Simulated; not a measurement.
# Ni2Ga4La2, PBE +U with spin-orbit coupling: a self-consistent calculation at fixed positions

Program: an electronic-structure code (development build), plane waves with its own PAW datasets. The cell is a known structure type with other elements put in, then strained and with its atoms displaced. It was generated, and needn't be a real material.

## Input

Lengths are in Å, energies in eV and positions fractional. Keys for the starting density, mixing and convergence are left out.

```yaml
crystal:
  lattice:
    - [4.424349, 0.009691, 0.02791]
    - [2.191873, -8.897835, -0.038714]
    - [-0.027517, -0.024787, -4.422947]
  atoms:
    - { symbol: Ni, position: [0.392605, 0.149491, 0.524668], spin: 2, spin_axis: [-0.00622, -0.0056, -0.99996] }
    - { symbol: Ni, position: [0.610009, 0.827702, 0.494052], spin: 2, spin_axis: [-0.00622, -0.0056, -0.99996] }
    - { symbol: Ga, position: [0.015728, 0.001445, 0.500316] }
    - { symbol: La, position: [0.101377, 0.718928, 0.041627] }
    - { symbol: La, position: [0.870435, 0.280699, 0.003957] }
    - { symbol: Ga, position: [0.292101, 0.440109, 0.496873] }
    - { symbol: Ga, position: [0.706396, 0.589913, 0.545602] }
    - { symbol: Ga, position: [0.51385, 0.01183, 0.073869] }
kpoints:
  mp_grid: { grid: [4, 2, 4], shift: [0.5, 0.0, 0.0] }
magnetization:
  noncollinear: true
  spin_orbit: true
scf:
  occupations: { method: fermi_dirac }
hamiltonian:
  pseudopotentials: { kind: paw_fr }
  xc: pbe
  hubbard:
    projectors: all-electron-ortho-atomic
    sites: [{ species: Ni, l: d, u_eff: 1.29 }]
basis:
  ecutwfc: 420
```

## Result

- Free energy: -39325.9516 eV per cell, -4915.7439 eV per atom (its zero depends on the PAW datasets)
- Energy extrapolated to zero smearing: -39325.8537 eV per cell
- Valence electrons: 110
- k-points at the start of the run: 32
- Spin: spinor wavefunctions, with every site's spin moment under 0.01 μB

Electrons near each atom are the smooth valence density's integral over a sphere (radii in Å: Ni 1.38, Ga 1.40, La 1.40). The spheres may overlap, only waves up to 11 Å⁻¹ are summed, and the values aren't ionic charges.

| Atom | Electrons |
|---|---|
| Ni 1 | 17.59 |
| Ni 2 | 17.76 |
| Ga 3 | 11.97 |
| La 4 | 8.17 |
| La 5 | 8.13 |
| Ga 6 | 12.03 |
| Ga 7 | 12.31 |
| Ga 8 | 12.03 |

Eigenvalues of the Hubbard occupation matrices (spin and orbital together):

- Ni 1 3d: 0.84 0.84 0.86 0.86 0.91 0.91 0.92 0.92 0.92 0.92
- Ni 2 3d: 0.85 0.86 0.87 0.87 0.90 0.90 0.91 0.91 0.93 0.93

Long-wave Fourier components of the smooth valence density, as its integral over the cell times exp(-iG·r), in electrons:

| h k l | d, Å | Re | Im |
|---|---|---|---|
| 0 1 0 | 8.902 | 17.4 | 2.37 |
| 0 2 0 | 4.451 | 8.05 | -6.22 |
| 0 0 1 | 4.423 | -40.7 | -2.00 |
| 1 0 0 | 4.298 | -20.3 | 0.88 |
| 1 1 0 | 4.289 | -27.2 | -0.32 |
| 0 1 1 | 3.979 | 0.48 | -9.08 |
| 0 1 -1 | 3.943 | -3.08 | 1.83 |
| 1 -1 0 | 3.554 | 8.87 | -0.45 |
| 1 2 0 | 3.540 | -3.93 | -2.90 |
| 0 2 1 | 3.155 | -3.42 | -0.03 |
| 0 2 -1 | 3.119 | -11.3 | 4.60 |
| 1 0 -1 | 3.105 | 16.1 | 1.08 |
| 1 1 -1 | 3.093 | 12.9 | 2.33 |
| 1 1 1 | 3.065 | 19.7 | 4.89 |

This state isn't known to be the ground state.
